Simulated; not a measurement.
# O10Sr2CsTa3, r2SCAN: a self-consistent calculation at fixed positions

Program: an electronic-structure code (development build), plane waves with its own PAW datasets. The cell is strained, with displaced atoms. It was generated, and needn't be a real material.

## Input

Lengths are in Å, energies in eV and positions fractional. Keys for the starting density, mixing and convergence are left out.

```yaml
crystal:
  lattice:
    - [4.00940897, 0.00419216, -0.04185621]
    - [0.00419216, 3.97113286, 0.02152636]
    - [-0.16677965, 0.08577361, 15.46264878]
  atoms:
    - { symbol: O, position: [0.00246749, 0.50239685, 0.25683084] }
    - { symbol: O, position: [0.49995106, 0.00050454, 0.25772704] }
    - { symbol: O, position: [0.99959899, 0.50478885, 0.74341048] }
    - { symbol: O, position: [0.49819259, 0.00905052, 0.74567597] }
    - { symbol: Sr, position: [0.50771418, 0.49803582, 0.14369014] }
    - { symbol: Sr, position: [0.50279432, 0.49893439, 0.85619167] }
    - { symbol: O, position: [0.99824828, 0.00381661, 0.39737955] }
    - { symbol: O, position: [0.99891605, 0.98449014, 0.60338307] }
    - { symbol: Cs, position: [0.50159711, 0.50461603, 0.50133335] }
    - { symbol: Ta, position: [0.99245287, 0.00117097, 0.28482621] }
    - { symbol: Ta, position: [0.0056953, 0.00480553, 0.71656041] }
    - { symbol: O, position: [0.99617059, 0.99300046, 0.12979868] }
    - { symbol: O, position: [0.00970302, 0.0056136, 0.87096772] }
    - { symbol: O, position: [0.99737924, 0.50124581, 0.9996608] }
    - { symbol: O, position: [0.50549616, 0.98991595, 0.00064276] }
    - { symbol: Ta, position: [0.0004972, 0.00678849, 0.99922725] }
kpoints:
  mp_grid: { grid: [5, 5, 2], shift: [0.0, 0.5, 0.0] }
magnetization:
  spin_polarized: false
scf:
  occupations: { method: fermi_dirac }
  lower_state_search: "off"
hamiltonian:
  pseudopotentials: { kind: paw }
  xc: r2scan
basis:
  ecutwfc: 500
```

## Result

- Free energy: -48339.6888 eV per cell, -3021.2305 eV per atom (its zero depends on the PAW datasets)
- Energy extrapolated to zero smearing: -48339.6888 eV per cell
- Valence electrons: 128
- k-points at the start of the run: 26
- Spin: not polarised

Electrons near each atom are the smooth valence density's integral over a sphere (radii in Å: O 0.95, Sr 1.40, Cs 1.40, Ta 1.40). The spheres may overlap, only waves up to 11 Å⁻¹ are summed, and the values aren't ionic charges.

| Atom | Electrons |
|---|---|
| O 1 | 5.80 |
| O 2 | 5.78 |
| O 3 | 5.80 |
| O 4 | 5.78 |
| Sr 5 | 8.01 |
| Sr 6 | 8.02 |
| O 7 | 5.80 |
| O 8 | 5.79 |
| Cs 9 | 6.68 |
| Ta 10 | 11.94 |
| Ta 11 | 11.90 |
| O 12 | 5.73 |
| O 13 | 5.75 |
| O 14 | 5.83 |
| O 15 | 5.81 |
| Ta 16 | 11.80 |

Long-wave Fourier components of the smooth valence density, as the integral over the cell of the density times exp(-iG·r), in electrons:

| h k l | d, Å | Re | Im |
|---|---|---|---|
| 0 0 1 | 15.459 | 20.1 | 0.14 |
| 0 0 2 | 7.730 | -15.0 | 0.39 |
| 0 0 3 | 5.153 | 11.5 | 0.08 |
| 1 0 0 | 4.009 | 29.0 | 0.57 |
| 0 1 0 | 3.971 | 28.8 | 0.08 |
| 1 0 -1 | 3.901 | -0.54 | 0.19 |
| 0 0 4 | 3.865 | 24.0 | -0.52 |
| 1 0 1 | 3.861 | 1.68 | 0.25 |
| 0 1 1 | 3.856 | 0.92 | -0.43 |
| 0 1 -1 | 3.836 | 0.37 | -0.35 |
| 1 0 -2 | 3.590 | -5.73 | 0.17 |
| 0 1 2 | 3.548 | -4.47 | 1.01 |
| 1 0 2 | 3.528 | -4.96 | 0.36 |
| 0 1 -2 | 3.516 | -6.18 | 0.18 |

This state isn't known to be the ground state.
